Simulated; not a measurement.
# Pd4Lu4Pb2, a composed functional: a self-consistent calculation at fixed positions

Program: an electronic-structure code (development build), plane waves with its own PAW datasets. The cell is strained, with displaced atoms. It was generated, and needn't be a real material.

## Input

Lengths are in Å, energies in eV and positions fractional. Keys for the starting density, mixing and convergence are left out.

```yaml
crystal:
  lattice:
    - [7.808218, 0.038879, 0.224397]
    - [0.038879, 7.63847, -0.059205]
    - [0.103839, -0.027397, 3.404036]
  atoms:
    - { symbol: Pd, position: [0.363165, 0.868973, 0.980717] }
    - { symbol: Pd, position: [0.136776, 0.369492, 0.010094] }
    - { symbol: Pd, position: [0.623951, 0.134491, 0.002949] }
    - { symbol: Pd, position: [0.880562, 0.633833, 0.00315] }
    - { symbol: Lu, position: [0.167084, 0.670234, 0.479007] }
    - { symbol: Lu, position: [0.322689, 0.161719, 0.504531] }
    - { symbol: Lu, position: [0.831879, 0.338421, 0.511165] }
    - { symbol: Lu, position: [0.678416, 0.837574, 0.450422] }
    - { symbol: Pb, position: [0.991487, 0.005595, 0.979217] }
    - { symbol: Pb, position: [0.506459, 0.496614, 0.996444] }
kpoints:
  mp_grid: { grid: [3, 3, 5], shift: [0.5, 0.5, 0.0] }
magnetization:
  spin_polarized: false
scf:
  occupations: { method: fermi_dirac }
  lower_state_search: "off"
hamiltonian:
  pseudopotentials: { kind: paw }
  xc: { exchange: { slater: 0.52, rpbe: 0.48 }, correlation: lda }
basis:
  ecutwfc: 420
```

## Result

- Free energy: -109964.4131 eV per cell, -10996.4413 eV per atom (its zero depends on the PAW datasets)
- Energy extrapolated to zero smearing: -109964.3246 eV per cell
- Valence electrons: 200
- k-points at the start of the run: 23
- Spin: not polarised

Electrons near each atom are the smooth valence density's integral over a sphere (radii in Å: Pd 1.40, Lu 1.40, Pb 1.40). The spheres may overlap, only waves up to 11 Å⁻¹ are summed, and the values aren't ionic charges.

| Atom | Electrons |
|---|---|
| Pd 1 | 17.48 |
| Pd 2 | 17.50 |
| Pd 3 | 17.48 |
| Pd 4 | 17.53 |
| Lu 5 | 23.04 |
| Lu 6 | 23.04 |
| Lu 7 | 23.00 |
| Lu 8 | 23.01 |
| Pb 9 | 12.21 |
| Pb 10 | 12.17 |

Long-wave Fourier components of the smooth valence density, as its integral over the cell times exp(-iG·r), in electrons:

| h k l | d, Å | Re | Im |
|---|---|---|---|
| 1 0 0 | 7.797 | 2.99 | -0.88 |
| 0 1 0 | 7.637 | 0.88 | -0.02 |
| 1 1 0 | 5.486 | -27.7 | 1.64 |
| 1 -1 0 | 5.427 | -27.0 | -2.86 |
| 2 0 0 | 3.899 | -28.3 | 0.25 |
| 0 2 0 | 3.819 | -23.0 | 0.80 |
| 2 1 0 | 3.488 | 11.4 | 1.09 |
| 2 -1 0 | 3.457 | -17.4 | 1.53 |
| 1 2 0 | 3.444 | -22.1 | 0.84 |
| 1 -2 0 | 3.415 | 18.8 | 2.18 |
| 0 0 1 | 3.399 | -4.35 | -4.72 |
| 1 0 1 | 3.186 | 0.95 | 0.75 |
| 0 1 -1 | 3.124 | -7.08 | -0.49 |
| 0 1 1 | 3.087 | 5.94 | 0.08 |

This state isn't known to be the ground state.
